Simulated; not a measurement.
# OBa, PBE: a self-consistent calculation at fixed positions

Program: an electronic-structure code (development build), plane waves with its own PAW datasets. The system is an isolated atom, molecule or cluster in a periodic box.

## Input

Lengths are in Å, energies in eV and positions fractional. Keys for the starting density, mixing and convergence are left out.

```yaml
crystal:
  lattice:
    - [10.570928, 0.0, 0.0]
    - [0.0, 11.216862, 0.0]
    - [0.0, 0.0, 8.321825]
  atoms:
    - { symbol: O, position: [0.165581, 0.422682, 0.317354] }
    - { symbol: Ba, position: [0.256608, 0.756469, 0.39684] }
kpoints:
  mp_grid: { grid: [1, 1, 1], shift: [0.0, 0.0, 0.0] }
magnetization:
  spin_polarized: false
scf:
  occupations: { method: fermi_dirac }
  lower_state_search: "off"
hamiltonian:
  pseudopotentials: { kind: paw }
  xc: pbe
basis:
  ecutwfc: 420
```

## Result

- Free energy: -6510.7302 eV per cell, -3255.3651 eV per atom (its zero depends on the PAW datasets)
- Energy extrapolated to zero smearing: -6510.5468 eV per cell
- Valence electrons: 16
- k-points at the start of the run: 1
- Spin: not polarised

Electrons near each atom are the smooth valence density's integral over a sphere (radii in Å: O 0.95, Ba 1.40). The spheres may overlap, only waves up to 11 Å⁻¹ are summed, and the values aren't ionic charges.

| Atom | Electrons |
|---|---|
| O 1 | 5.21 |
| Ba 2 | 7.21 |

Long-wave Fourier components of the smooth valence density, as its integral over the cell times exp(-iG·r), in electrons:

| h k l | d, Å | Re | Im |
|---|---|---|---|
| 0 1 0 | 11.217 | -5.30 | 5.55 |
| 1 0 0 | 10.571 | 2.85 | -13.9 |
| 0 0 1 | 8.322 | -8.80 | -10.4 |
| 1 1 0 | 7.693 | 2.46 | 2.60 |
| 1 -1 0 | 7.693 | -8.06 | 6.19 |
| 0 1 1 | 6.683 | 3.77 | 0.10 |
| 0 1 -1 | 6.683 | 0.16 | -9.33 |
| 1 0 1 | 6.539 | -10.1 | 5.25 |
| 1 0 -1 | 6.539 | 8.05 | 10.4 |
| 1 1 1 | 5.649 | -0.75 | -0.32 |
| 1 1 -1 | 5.649 | -5.75 | -1.34 |
| 1 -1 1 | 5.649 | 10.8 | 1.87 |
| 1 -1 -1 | 5.649 | 0.11 | -6.68 |
| 0 2 0 | 5.608 | -3.38 | 5.41 |

This state isn't known to be the ground state.
